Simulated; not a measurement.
# Ce4Rh4Sb4, r2SCAN: a self-consistent calculation at fixed positions

Program: an electronic-structure code (development build), plane waves with its own PAW datasets. The cell is strained, with displaced atoms. It was generated, and needn't be a real material.

## Input

Lengths are in Å, energies in eV and positions fractional. Keys for the starting density, mixing and convergence are left out.

```yaml
crystal:
  lattice:
    - [7.182319, -0.006028, -0.035788]
    - [-0.003754, 4.466383, 0.00616]
    - [-0.037921, 0.010481, 7.65267]
  atoms:
    - { symbol: Ce, position: [0.016673, 0.248673, 0.70407] }
    - { symbol: Ce, position: [0.493266, 0.759457, 0.196261] }
    - { symbol: Ce, position: [0.507862, 0.235117, 0.799874] }
    - { symbol: Ce, position: [0.992202, 0.763722, 0.289067] }
    - { symbol: Rh, position: [0.305235, 0.262183, 0.417985] }
    - { symbol: Rh, position: [0.188232, 0.764268, 0.922964] }
    - { symbol: Rh, position: [0.795361, 0.256359, 0.085288] }
    - { symbol: Rh, position: [0.700387, 0.729781, 0.587786] }
    - { symbol: Sb, position: [0.19309, 0.254636, 0.082169] }
    - { symbol: Sb, position: [0.304536, 0.756739, 0.59114] }
    - { symbol: Sb, position: [0.685932, 0.258007, 0.407732] }
    - { symbol: Sb, position: [0.814257, 0.755226, 0.900607] }
kpoints:
  mp_grid: { grid: [3, 4, 3], shift: [0.0, 0.0, 0.0] }
magnetization:
  spin_polarized: false
scf:
  occupations: { method: cold, width: 0.0819 }
  lower_state_search: standard
hamiltonian:
  pseudopotentials: { kind: paw }
  xc: r2scan
basis:
  ecutwfc: 500
```

## Result

- Free energy: -78028.0098 eV per cell, -6502.3342 eV per atom (its zero depends on the PAW datasets)
- Energy extrapolated to zero smearing: -78028.0111 eV per cell
- Valence electrons: 176
- k-points at the start of the run: 19
- Spin: not polarised

Electrons near each atom are the smooth valence density's integral over a sphere (radii in Å: Ce 1.40, Rh 1.40, Sb 1.40). The spheres may overlap, only waves up to 11 Å⁻¹ are summed, and the values aren't ionic charges.

| Atom | Electrons |
|---|---|
| Ce 1 | 9.42 |
| Ce 2 | 9.40 |
| Ce 3 | 9.41 |
| Ce 4 | 9.39 |
| Rh 5 | 16.50 |
| Rh 6 | 16.61 |
| Rh 7 | 16.50 |
| Rh 8 | 16.53 |
| Sb 9 | 13.54 |
| Sb 10 | 13.48 |
| Sb 11 | 13.50 |
| Sb 12 | 13.54 |

Long-wave Fourier components of the smooth valence density, as its integral over the cell times exp(-iG·r), in electrons:

| h k l | d, Å | Re | Im |
|---|---|---|---|
| 0 0 1 | 7.652 | 1.55 | 0.91 |
| 1 0 0 | 7.182 | 0.36 | -0.29 |
| 1 0 -1 | 5.263 | 21.7 | -1.71 |
| 1 0 1 | 5.211 | 21.8 | 1.27 |
| 0 1 0 | 4.466 | -0.29 | -0.13 |
| 0 1 1 | 3.862 | -20.9 | 1.40 |
| 0 1 -1 | 3.853 | 27.0 | -0.71 |
| 0 0 2 | 3.826 | 21.8 | -0.90 |
| 1 -1 0 | 3.796 | 1.18 | -5.16 |
| 1 1 0 | 3.790 | 0.45 | 0.26 |
| 2 0 0 | 3.591 | -44.6 | -2.27 |
| 1 -1 -1 | 3.411 | -10.5 | -1.79 |
| 1 1 -1 | 3.400 | 6.10 | 3.22 |
| 1 1 1 | 3.392 | 9.18 | -1.49 |

This state isn't known to be the ground state.
